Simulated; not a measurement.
# O2Nd2F2, PBE: a self-consistent calculation at fixed positions

Program: an electronic-structure code (development build), plane waves with its own PAW datasets. The cell is strained, with displaced atoms. It was generated, and needn't be a real material.

## Input

Lengths are in Å, energies in eV and positions fractional. Keys for the starting density, mixing and convergence are left out.

```yaml
crystal:
  lattice:
    - [1.953942, 3.395895, -0.002818]
    - [-2.059256, 3.456698, -0.047113]
    - [0.108473, -2.331946, 6.529926]
  atoms:
    - { symbol: O, position: [0.135296, 0.199169, 0.39102] }
    - { symbol: O, position: [0.914956, 0.838765, 0.606314] }
    - { symbol: Nd, position: [0.306464, 0.220841, 0.764068] }
    - { symbol: Nd, position: [0.743745, 0.84127, 0.289226] }
    - { symbol: F, position: [0.307468, 0.366346, 0.097111] }
    - { symbol: F, position: [0.704344, 0.602319, 0.902098] }
kpoints:
  mp_grid: { grid: [5, 5, 3], shift: [0.5, 0.0, 0.5] }
magnetization:
  spin_polarized: false
scf:
  occupations: { method: fermi_dirac }
  lower_state_search: "off"
hamiltonian:
  pseudopotentials: { kind: paw }
  xc: pbe
basis:
  ecutwfc: 420
```

## Result

- Free energy: -17420.5409 eV per cell, -2903.4235 eV per atom (its zero depends on the PAW datasets)
- Energy extrapolated to zero smearing: -17419.9538 eV per cell
- Valence electrons: 54
- k-points at the start of the run: 38
- Spin: not polarised

Electrons near each atom are the smooth valence density's integral over a sphere (radii in Å: O 0.95, Nd 1.40, F 0.96). The spheres may overlap, only waves up to 11 Å⁻¹ are summed, and the values aren't ionic charges.

| Atom | Electrons |
|---|---|
| O 1 | 5.65 |
| O 2 | 5.68 |
| Nd 3 | 11.55 |
| Nd 4 | 11.67 |
| F 5 | 6.76 |
| F 6 | 6.74 |

Long-wave Fourier components of the smooth valence density, as its integral over the cell times exp(-iG·r), in electrons:

| h k l | d, Å | Re | Im |
|---|---|---|---|
| 0 0 1 | 6.512 | 0.08 | 0.24 |
| 0 1 0 | 3.437 | 1.19 | -2.48 |
| 1 1 -1 | 3.381 | -3.94 | -2.52 |
| 1 0 0 | 3.372 | 0.84 | -0.61 |
| 0 1 -1 | 3.329 | -14.4 | -0.12 |
| 0 0 2 | 3.256 | -7.62 | 4.74 |
| 1 1 0 | 3.218 | -20.2 | 5.22 |
| 1 0 -1 | 3.213 | -12.4 | 0.08 |
| 1 1 -2 | 2.823 | -6.82 | 1.71 |
| 1 0 1 | 2.815 | -5.80 | -2.28 |
| 0 1 1 | 2.814 | -8.14 | -4.07 |
| 0 1 -2 | 2.645 | -5.05 | 0.94 |
| 1 1 1 | 2.558 | 1.00 | -0.34 |
| 1 0 -2 | 2.557 | 7.73 | 0.96 |

This state isn't known to be the ground state.
